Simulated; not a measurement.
# ZnPr, PBE: a self-consistent calculation at fixed positions

Program: an electronic-structure code (development build), plane waves with its own PAW datasets. The cell matches entry 1537619 of the Crystallography Open Database, at 0.971 times its volume per atom.

## Input

Lengths are in Å, energies in eV and positions fractional. Keys for the starting density, mixing and convergence are left out.

```yaml
crystal:
  lattice:
    - [3.656142, 0.0, 0.0]
    - [0.0, 3.656142, 0.0]
    - [0.0, 0.0, 3.656142]
  atoms:
    - { symbol: Zn, position: [0.5, 0.5, 0.5] }
    - { symbol: Pr, position: [0.0, 0.0, 0.0] }
kpoints:
  mp_grid: { grid: [5, 5, 5], shift: [0.0, 0.0, 0.0] }
magnetization:
  spin_polarized: false
scf:
  occupations: { method: fermi_dirac }
  lower_state_search: "off"
hamiltonian:
  pseudopotentials: { kind: paw }
  xc: pbe
basis:
  ecutwfc: 420
```

## Result

- Free energy: -10253.6253 eV per cell, -5126.8126 eV per atom (its zero depends on the PAW datasets)
- Energy extrapolated to zero smearing: -10253.4023 eV per cell
- Valence electrons: 25
- k-points at the start of the run: 10
- Spin: not polarised

Electrons near each atom are the smooth valence density's integral over a sphere (radii in Å: Zn 1.40, Pr 1.40). The spheres may overlap, only waves up to 11 Å⁻¹ are summed, and the values aren't ionic charges.

| Atom | Electrons |
|---|---|
| Zn 1 | 11.16 |
| Pr 2 | 10.54 |

Long-wave Fourier components of the smooth valence density, as its integral over the cell times exp(-iG·r), in electrons:

| h k l | d, Å | Re | Im |
|---|---|---|---|
| 0 0 1 | 3.656 | -2.24 | 0.00 |
| 0 1 0 | 3.656 | -2.24 | 0.00 |
| 1 0 0 | 3.656 | -2.24 | 0.00 |
| 0 1 1 | 2.585 | 12.1 | 0.00 |
| 0 1 -1 | 2.585 | 12.1 | 0.00 |
| 1 0 1 | 2.585 | 12.1 | 0.00 |
| 1 0 -1 | 2.585 | 12.1 | 0.00 |
| 1 1 0 | 2.585 | 12.1 | 0.00 |
| 1 -1 0 | 2.585 | 12.1 | 0.00 |
| 1 1 1 | 2.111 | -3.67 | 0.00 |
| 1 1 -1 | 2.111 | -3.67 | 0.00 |
| 1 -1 1 | 2.111 | -3.67 | 0.00 |
| 1 -1 -1 | 2.111 | -3.67 | 0.00 |
| 0 0 2 | 1.828 | 7.67 | 0.00 |

This state isn't known to be the ground state.
